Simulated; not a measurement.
# Lu2Sn2C2, Hartree-Fock: a self-consistent calculation at fixed positions

Program: an electronic-structure code (development build), plane waves with its own PAW datasets. The cell is a known structure type with other elements put in, at an estimated volume. It was generated, and needn't be a real material.

## Input

Lengths are in Å, energies in eV and positions fractional. Keys for the starting density, mixing and convergence are left out.

```yaml
crystal:
  lattice:
    - [3.810367, 0.0, 0.0]
    - [0.0, 3.810367, 0.0]
    - [0.0, 0.0, 7.788203]
  atoms:
    - { symbol: Lu, position: [0.25, 0.25, 0.6713] }
    - { symbol: Lu, position: [0.75, 0.75, 0.3287] }
    - { symbol: Sn, position: [0.25, 0.25, 0.052] }
    - { symbol: Sn, position: [0.75, 0.75, 0.948] }
    - { symbol: C, position: [0.25, 0.25, 0.3365] }
    - { symbol: C, position: [0.75, 0.75, 0.6635] }
kpoints:
  mp_grid: { grid: [3, 3, 2], shift: [0, 0, 0] }
magnetization:
  spin_polarized: false
scf:
  occupations: { method: fermi_dirac, width: 0.1085 }
hamiltonian:
  pseudopotentials: { kind: paw }
  xc: hf
basis:
  ecutwfc: 420
```

## Result

The hybrid ran on the mesh above. Its free energy and density were then corrected to a 5×5×3 mesh, by adding the change that a PBE run showed between the two meshes.

- Free energy: -41635.7448 eV per cell, -6939.2908 eV per atom (its zero depends on the PAW datasets)
- Valence electrons: 86
- k-points at the start of the run: 6
- Spin: not polarised

Electrons near each atom are the smooth valence density's integral over a sphere (radii in Å: Lu 1.40, Sn 1.40, C 1.06). The spheres may overlap, only waves up to 11 Å⁻¹ are summed, and the values aren't ionic charges.

| Atom | Electrons |
|---|---|
| Lu 1 | 22.63 |
| Lu 2 | 22.63 |
| Sn 3 | 12.55 |
| Sn 4 | 12.55 |
| C 5 | 3.61 |
| C 6 | 3.61 |

Long-wave Fourier components of the smooth valence density, as its integral over the cell times exp(-iG·r), in electrons:

| h k l | d, Å | Re | Im |
|---|---|---|---|
| 0 0 1 | 7.788 | -2.08 | 0.00 |
| 0 0 2 | 3.894 | -8.63 | 0.00 |
| 0 1 1 | 3.423 | 21.7 | 0.00 |
| 0 1 -1 | 3.423 | -21.7 | 0.00 |
| 1 0 1 | 3.423 | 21.7 | 0.00 |
| 1 0 -1 | 3.423 | -21.7 | 0.00 |
| 0 1 2 | 2.724 | -32.0 | 0.00 |
| 0 1 -2 | 2.724 | 32.0 | 0.00 |
| 1 0 2 | 2.724 | -32.0 | 0.00 |
| 1 0 -2 | 2.724 | 32.0 | 0.00 |
| 1 1 0 | 2.694 | -51.0 | 0.00 |
| 1 -1 0 | 2.694 | 51.0 | 0.00 |
| 0 0 3 | 2.596 | 43.6 | 0.00 |
| 1 1 1 | 2.546 | 3.30 | 0.00 |

This state isn't known to be the ground state.
